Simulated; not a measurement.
# As2O8Tb2, PBE: a self-consistent calculation at fixed positions

Program: an electronic-structure code (development build), plane waves with its own PAW datasets. The cell is disordered. It was generated, and needn't be a real material.

## Input

Lengths are in Å, energies in eV and positions fractional. Keys for the starting density, mixing and convergence are left out.

```yaml
crystal:
  lattice:
    - [5.036806, -0.75219, -0.145572]
    - [0.544821, 6.215406, 0.614659]
    - [-0.161991, -0.749599, 5.60513]
  atoms:
    - { symbol: As, position: [0.070934, 0.857888, 0.513272] }
    - { symbol: As, position: [0.420353, 0.257642, 0.766943] }
    - { symbol: O, position: [0.648524, 0.900227, 0.585536] }
    - { symbol: O, position: [0.44821, 0.598534, 0.655378] }
    - { symbol: O, position: [0.403319, 0.764248, 0.060131] }
    - { symbol: O, position: [0.45525, 0.049415, 0.369118] }
    - { symbol: O, position: [0.599991, 0.708973, 0.331267] }
    - { symbol: O, position: [0.6676, 0.439731, 0.446733] }
    - { symbol: O, position: [0.755101, 0.513572, 0.880576] }
    - { symbol: O, position: [0.375639, 0.903689, 0.790205] }
    - { symbol: Tb, position: [0.901585, 0.93215, 0.013525] }
    - { symbol: Tb, position: [0.159393, 0.428377, 0.261472] }
kpoints:
  mp_grid: { grid: [4, 3, 3], shift: [0.0, 0.0, 0.5] }
magnetization:
  spin_polarized: false
scf:
  occupations: { method: fermi_dirac }
  lower_state_search: "off"
hamiltonian:
  pseudopotentials: { kind: paw }
  xc: pbe
basis:
  ecutwfc: 420
```

## Result

- Free energy: -34106.2874 eV per cell, -2842.1906 eV per atom (its zero depends on the PAW datasets)
- Energy extrapolated to zero smearing: -34105.3651 eV per cell
- Valence electrons: 116
- k-points at the start of the run: 19
- Spin: not polarised

Electrons near each atom are the smooth valence density's integral over a sphere (radii in Å: As 1.40, O 0.95, Tb 1.40). The spheres may overlap, only waves up to 11 Å⁻¹ are summed, and the values aren't ionic charges.

| Atom | Electrons |
|---|---|
| As 1 | 13.80 |
| As 2 | 13.62 |
| O 3 | 5.37 |
| O 4 | 5.31 |
| O 5 | 5.37 |
| O 6 | 5.34 |
| O 7 | 5.32 |
| O 8 | 5.32 |
| O 9 | 5.34 |
| O 10 | 5.46 |
| Tb 11 | 16.72 |
| Tb 12 | 16.68 |

Long-wave Fourier components of the smooth valence density, as its integral over the cell times exp(-iG·r), in electrons:

| h k l | d, Å | Re | Im |
|---|---|---|---|
| 0 1 0 | 6.252 | 5.96 | 14.1 |
| 0 0 1 | 5.649 | -5.75 | 0.58 |
| 1 0 0 | 5.081 | -7.34 | -8.05 |
| 0 1 -1 | 4.276 | 1.97 | -11.9 |
| 0 1 1 | 4.112 | 7.15 | 7.65 |
| 1 -1 0 | 4.074 | 16.2 | -2.69 |
| 1 0 -1 | 3.854 | 11.1 | 22.7 |
| 1 1 0 | 3.824 | -1.29 | 12.5 |
| 1 0 1 | 3.705 | 3.22 | -10.2 |
| 1 -1 -1 | 3.314 | -15.4 | 4.34 |
| 1 -1 1 | 3.295 | 26.6 | 13.8 |
| 1 1 -1 | 3.248 | 0.68 | -6.65 |
| 0 2 0 | 3.126 | 10.7 | 31.8 |
| 1 1 1 | 3.090 | -0.24 | 11.1 |

This state isn't known to be the ground state.
